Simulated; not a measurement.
# TaPb3, a composed functional: a self-consistent calculation at fixed positions

Program: an electronic-structure code (development build), plane waves with its own PAW datasets. The cell is a known structure type with other elements put in, then strained and with its atoms displaced. It was generated, and needn't be a real material.

## Input

Lengths are in Å, energies in eV and positions fractional. Keys for the starting density, mixing and convergence are left out.

```yaml
crystal:
  lattice:
    - [4.754314, -0.057233, 0.035187]
    - [-0.057233, 4.887783, 0.137868]
    - [0.035187, 0.137868, 4.876068]
  atoms:
    - { symbol: Ta, position: [0.065978, 0.051168, 0.973088] }
    - { symbol: Pb, position: [0.981457, 0.42553, 0.548287] }
    - { symbol: Pb, position: [0.429256, 0.127309, 0.497685] }
    - { symbol: Pb, position: [0.408301, 0.501016, 0.063388] }
kpoints:
  mp_grid: { grid: [2, 2, 2], shift: [0, 0, 0] }
magnetization:
  spin_polarized: false
scf:
  occupations: { method: fermi_dirac }
hamiltonian:
  pseudopotentials: { kind: paw }
  xc: { preset: r2scan0, exx: 0.272 }
basis:
  ecutwfc: 500
```

## Result

The hybrid ran on the mesh above. Its free energy and density were then corrected to a 4×4×4 mesh, by adding the change that an r2SCAN run showed between the two meshes.

- Free energy: -45688.2295 eV per cell, -11422.0574 eV per atom (its zero depends on the PAW datasets)
- Valence electrons: 55
- k-points at the start of the run: 8
- Spin: not polarised

Electrons near each atom are the smooth valence density's integral over a sphere (radii in Å: Ta 1.40, Pb 1.40). The spheres may overlap, only waves up to 11 Å⁻¹ are summed, and the values aren't ionic charges.

| Atom | Electrons |
|---|---|
| Ta 1 | 10.97 |
| Pb 2 | 12.26 |
| Pb 3 | 12.30 |
| Pb 4 | 12.19 |

Long-wave Fourier components of the smooth valence density, as its integral over the cell times exp(-iG·r), in electrons:

| h k l | d, Å | Re | Im |
|---|---|---|---|
| 0 1 0 | 4.881 | -3.66 | -15.6 |
| 0 0 1 | 4.870 | -1.58 | 0.55 |
| 1 0 0 | 4.753 | 0.83 | -13.1 |
| 0 1 1 | 3.550 | 1.92 | 9.87 |
| 1 -1 0 | 3.447 | 3.83 | -1.18 |
| 1 0 1 | 3.428 | -1.90 | 1.94 |
| 1 0 -1 | 3.375 | 1.24 | -11.1 |
| 1 1 0 | 3.364 | -2.56 | -2.37 |
| 0 1 -1 | 3.354 | -1.24 | 5.14 |
| 1 -1 -1 | 2.853 | 19.4 | 10.7 |
| 1 1 1 | 2.835 | 25.3 | -2.60 |
| 1 -1 1 | 2.776 | 20.2 | 4.13 |
| 1 1 -1 | 2.705 | 17.5 | 3.66 |
| 0 2 0 | 2.440 | 12.8 | -4.27 |

This state isn't known to be the ground state.
